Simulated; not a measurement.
# Ga3Nb, PBE: a self-consistent calculation at fixed positions

Program: an electronic-structure code (development build), plane waves with its own PAW datasets. The cell is a known structure type with other elements put in, then strained and with its atoms displaced. It was generated, and needn't be a real material.

## Input

Lengths are in Å, energies in eV and positions fractional. Keys for the starting density, mixing and convergence are left out.

```yaml
crystal:
  lattice:
    - [0.005019, 3.730436, -0.005317]
    - [3.727038, 0.005019, 0.011694]
    - [1.852237, 1.873999, -4.379092]
  atoms:
    - { symbol: Ga, position: [0.465854, 0.455886, 0.016039] }
    - { symbol: Nb, position: [0.024459, 0.011099, 0.947857] }
    - { symbol: Ga, position: [0.777321, 0.267006, 0.505145] }
    - { symbol: Ga, position: [0.316762, 0.765533, 0.455754] }
kpoints:
  mp_grid: { grid: [5, 5, 4], shift: [0.0, 0.5, 0.5] }
magnetization:
  spin_polarized: false
scf:
  occupations: { method: fermi_dirac }
  lower_state_search: "off"
hamiltonian:
  pseudopotentials: { kind: paw }
  xc: pbe
basis:
  ecutwfc: 420
```

## Result

- Free energy: -15902.1511 eV per cell, -3975.5378 eV per atom (its zero depends on the PAW datasets)
- Energy extrapolated to zero smearing: -15902.1386 eV per cell
- Valence electrons: 52
- k-points at the start of the run: 50
- Spin: not polarised

Electrons near each atom are the smooth valence density's integral over a sphere (radii in Å: Ga 1.40, Nb 1.40). The spheres may overlap, only waves up to 11 Å⁻¹ are summed, and the values aren't ionic charges.

| Atom | Electrons |
|---|---|
| Ga 1 | 12.42 |
| Nb 2 | 11.54 |
| Ga 3 | 12.34 |
| Ga 4 | 12.34 |

Long-wave Fourier components of the smooth valence density, as its integral over the cell times exp(-iG·r), in electrons:

| h k l | d, Å | Re | Im |
|---|---|---|---|
| 0 0 1 | 4.382 | -1.49 | -0.62 |
| 0 1 0 | 3.438 | -1.63 | -3.21 |
| 1 0 1 | 3.436 | -2.54 | 0.37 |
| 1 0 0 | 3.429 | -4.06 | -2.57 |
| 0 1 1 | 3.422 | 1.09 | 0.35 |
| 1 1 1 | 2.640 | -2.65 | 8.42 |
| 1 -1 0 | 2.633 | -2.22 | 2.21 |
| 0 1 -1 | 2.306 | -5.11 | -4.17 |
| 1 0 2 | 2.303 | -0.77 | 1.97 |
| 1 0 -1 | 2.297 | 0.68 | -6.29 |
| 0 1 2 | 2.292 | -8.53 | 1.28 |
| 1 1 0 | 2.264 | 25.0 | -3.28 |
| 1 -1 1 | 2.263 | 27.1 | -1.20 |
| 1 1 2 | 2.259 | 26.1 | 1.81 |

This state isn't known to be the ground state.
